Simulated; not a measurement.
# PbTiS3, r2SCAN: a self-consistent calculation at fixed positions

Program: an electronic-structure code (development build), plane waves with its own PAW datasets. The cell is a known structure type with other elements put in, at an estimated volume. It was generated, and needn't be a real material.

## Input

Lengths are in Å, energies in eV and positions fractional. Keys for the starting density, mixing and convergence are left out.

```yaml
crystal:
  lattice:
    - [4.5419935, 0.0, 0.0]
    - [0.0, 4.5419935, 0.0]
    - [0.0, 0.0, 4.83393705]
  atoms:
    - { symbol: Pb, position: [0.0, 0.0, 0.0] }
    - { symbol: Ti, position: [0.5, 0.5, 0.539] }
    - { symbol: S, position: [0.5, 0.5, 0.114] }
    - { symbol: S, position: [0.5, 0.0, 0.617] }
    - { symbol: S, position: [0.0, 0.5, 0.617] }
kpoints:
  mp_grid: { grid: [4, 4, 4], shift: [0.5, 0.5, 0.0] }
magnetization:
  spin_polarized: false
scf:
  occupations: { method: fermi_dirac }
  lower_state_search: "off"
hamiltonian:
  pseudopotentials: { kind: paw }
  xc: r2scan
basis:
  ecutwfc: 500
```

## Result

- Free energy: -17147.1510 eV per cell, -3429.4302 eV per atom (its zero depends on the PAW datasets)
- Energy extrapolated to zero smearing: -17147.1487 eV per cell
- Valence electrons: 44
- k-points at the start of the run: 9
- Spin: not polarised

Electrons near each atom are the smooth valence density's integral over a sphere (radii in Å: Pb 1.40, Ti 1.40, S 1.32). The spheres may overlap, only waves up to 11 Å⁻¹ are summed, and the values aren't ionic charges.

| Atom | Electrons |
|---|---|
| Pb 1 | 11.78 |
| Ti 2 | 11.61 |
| S 3 | 5.54 |
| S 4 | 5.54 |
| S 5 | 5.54 |

Long-wave Fourier components of the smooth valence density, as its integral over the cell times exp(-iG·r), in electrons:

| h k l | d, Å | Re | Im |
|---|---|---|---|
| 0 0 1 | 4.834 | -2.02 | 5.30 |
| 0 1 0 | 4.542 | -3.35 | 0.00 |
| 1 0 0 | 4.542 | -3.35 | 0.00 |
| 0 1 1 | 3.310 | 13.4 | 0.23 |
| 0 1 -1 | 3.310 | 13.4 | -0.23 |
| 1 0 1 | 3.310 | 13.4 | 0.23 |
| 1 0 -1 | 3.310 | 13.4 | -0.23 |
| 1 1 0 | 3.212 | 12.5 | 0.00 |
| 1 -1 0 | 3.212 | 12.5 | 0.00 |
| 1 1 1 | 2.675 | 4.92 | -2.79 |
| 1 1 -1 | 2.675 | 4.92 | 2.79 |
| 1 -1 1 | 2.675 | 4.92 | -2.79 |
| 1 -1 -1 | 2.675 | 4.92 | 2.79 |
| 0 0 2 | 2.417 | 11.5 | -7.71 |

This state isn't known to be the ground state.
